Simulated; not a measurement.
# Se12Al8, PBE: a self-consistent calculation at fixed positions

Program: an electronic-structure code (development build), plane waves with its own PAW datasets. The cell is a slab in vacuum. It was generated, and needn't be a real material.

## Input

Lengths are in Å, energies in eV and positions fractional. Keys for the starting density, mixing and convergence are left out.

```yaml
crystal:
  lattice:
    - [6.696929, 0.0, 0.0]
    - [3.304489, 6.591211, 0.0]
    - [0.0, 0.0, 27.29487599]
  atoms:
    - { symbol: Se, position: [0.870591, 0.220682, 0.44332911] }
    - { symbol: Se, position: [0.274159, 0.433563, 0.64831464] }
    - { symbol: Se, position: [0.971521, 0.652038, 0.41612073] }
    - { symbol: Se, position: [0.368091, 0.907969, 0.61944973] }
    - { symbol: Se, position: [0.909935, 0.045741, 0.31597735] }
    - { symbol: Se, position: [0.348373, 0.300706, 0.51852465] }
    - { symbol: Se, position: [0.404767, 0.754251, 0.48351974] }
    - { symbol: Se, position: [0.824673, 0.03629, 0.68402265] }
    - { symbol: Se, position: [0.393306, 0.123188, 0.38231188] }
    - { symbol: Se, position: [0.792114, 0.370489, 0.5742451] }
    - { symbol: Se, position: [0.544362, 0.552708, 0.34819632] }
    - { symbol: Se, position: [0.903357, 0.846731, 0.54716316] }
    - { symbol: Al, position: [0.783485, 0.006133, 0.38952917] }
    - { symbol: Al, position: [0.185262, 0.254183, 0.59502046] }
    - { symbol: Al, position: [0.713694, 0.541506, 0.42661007] }
    - { symbol: Al, position: [0.089831, 0.818151, 0.63158535] }
    - { symbol: Al, position: [0.31486, 0.919817, 0.32378412] }
    - { symbol: Al, position: [0.704019, 0.185085, 0.52565053] }
    - { symbol: Al, position: [0.256797, 0.452053, 0.35713848] }
    - { symbol: Al, position: [0.642136, 0.697581, 0.56036326] }
kpoints:
  mp_grid: { grid: [3, 3, 1], shift: [0.5, 0.5, 0.0] }
magnetization:
  spin_polarized: false
scf:
  occupations: { method: fermi_dirac }
hamiltonian:
  pseudopotentials: { kind: paw }
  xc: pbe
basis:
  ecutwfc: 420
```

## Result

- Free energy: -69937.5845 eV per cell, -3496.8792 eV per atom (its zero depends on the PAW datasets)
- Energy extrapolated to zero smearing: -69937.3856 eV per cell
- Valence electrons: 216
- k-points at the start of the run: 5
- Spin: not polarised

Electrons near each atom are the smooth valence density's integral over a sphere (radii in Å: Se 1.40, Al 1.40). The spheres may overlap, only waves up to 11 Å⁻¹ are summed, and the values aren't ionic charges.

| Atom | Electrons |
|---|---|
| Se 1 | 15.28 |
| Se 2 | 15.06 |
| Se 3 | 15.23 |
| Se 4 | 15.25 |
| Se 5 | 15.11 |
| Se 6 | 15.19 |
| Se 7 | 14.95 |
| Se 8 | 14.85 |
| Se 9 | 15.22 |
| Se 10 | 15.40 |
| Se 11 | 15.14 |
| Se 12 | 15.16 |
| Al 13 | 2.38 |
| Al 14 | 2.37 |
| Al 15 | 2.61 |
| Al 16 | 2.29 |
| Al 17 | 1.97 |
| Al 18 | 2.74 |
| Al 19 | 2.16 |
| Al 20 | 2.31 |

Long-wave Fourier components of the smooth valence density, as its integral over the cell times exp(-iG·r), in electrons:

| h k l | d, Å | Re | Im |
|---|---|---|---|
| 0 0 1 | 27.295 | -163 | -4.21 |
| 0 0 2 | 13.647 | 49.4 | 3.53 |
| 0 0 3 | 9.098 | 32.9 | 1.44 |
| 0 0 4 | 6.824 | -39.3 | -6.09 |
| 0 1 0 | 6.591 | 13.0 | -10.6 |
| 0 1 1 | 6.407 | -1.31 | 8.58 |
| 0 1 -1 | 6.407 | -3.18 | 3.29 |
| 1 0 0 | 5.987 | 0.77 | 6.64 |
| 1 1 0 | 5.955 | 23.4 | 11.8 |
| 0 1 2 | 5.935 | -15.4 | -0.90 |
| 0 1 -2 | 5.935 | -14.7 | 6.59 |
| 1 0 1 | 5.848 | 9.64 | -0.46 |
| 1 0 -1 | 5.848 | -6.22 | -4.05 |
| 1 1 1 | 5.818 | -22.7 | -10.3 |

This state isn't known to be the ground state.
